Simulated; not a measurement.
# Au2Yb2, PBE: a self-consistent calculation at fixed positions

Program: an electronic-structure code (development build), plane waves with its own PAW datasets. The cell matches entry 2310080 of the Crystallography Open Database, at 1.034 times its volume per atom.

## Input

Lengths are in Å, energies in eV and positions fractional. Keys for the starting density, mixing and convergence are left out.

```yaml
crystal:
  lattice:
    - [7.20551363, 0.0, 0.0]
    - [0.0, 3.60275681, 0.0]
    - [0.0, 0.0, 3.60275681]
  atoms:
    - { symbol: Au, position: [0.0, 0.0, 0.0] }
    - { symbol: Au, position: [0.5, 0.0, 0.0] }
    - { symbol: Yb, position: [0.25, 0.5, 0.5] }
    - { symbol: Yb, position: [0.75, 0.5, 0.5] }
kpoints:
  mp_grid: { grid: [3, 5, 5], shift: [0.5, 0.0, 0.0] }
magnetization:
  spin_polarized: true
scf:
  occupations: { method: fermi_dirac }
hamiltonian:
  pseudopotentials: { kind: paw }
  xc: pbe
basis:
  ecutwfc: 420
```

## Result

- Free energy: -53892.1189 eV per cell, -13473.0297 eV per atom (its zero depends on the PAW datasets)
- Energy extrapolated to zero smearing: -53892.0028 eV per cell
- Valence electrons: 86
- k-points at the start of the run: 12
- Spin: collinear, with every site's spin moment under 0.01 μB

Electrons near each atom are the smooth valence density's integral over a sphere (radii in Å: Au 1.40, Yb 1.40). The spheres may overlap, only waves up to 11 Å⁻¹ are summed, and the values aren't ionic charges.

| Atom | Electrons |
|---|---|
| Au 1 | 17.86 |
| Au 2 | 17.86 |
| Yb 3 | 22.04 |
| Yb 4 | 22.04 |

Long-wave Fourier components of the smooth valence density, as its integral over the cell times exp(-iG·r), in electrons:

| h k l | d, Å | Re | Im |
|---|---|---|---|
| 2 0 0 | 3.603 | -9.14 | 0.00 |
| 0 0 1 | 3.603 | -9.15 | 0.00 |
| 0 1 0 | 3.603 | -9.15 | 0.00 |
| 2 0 1 | 2.547 | 49.3 | 0.00 |
| 2 0 -1 | 2.547 | 49.3 | 0.00 |
| 2 1 0 | 2.547 | 49.3 | 0.00 |
| 2 -1 0 | 2.547 | 49.3 | 0.00 |
| 0 1 1 | 2.547 | 49.3 | 0.00 |
| 0 1 -1 | 2.547 | 49.3 | 0.00 |
| 2 1 1 | 2.080 | -10.0 | 0.00 |
| 2 1 -1 | 2.080 | -10.0 | 0.00 |
| 2 -1 1 | 2.080 | -10.0 | 0.00 |
| 2 -1 -1 | 2.080 | -10.0 | 0.00 |
| 4 0 0 | 1.801 | 32.6 | 0.00 |

This state isn't known to be the ground state.
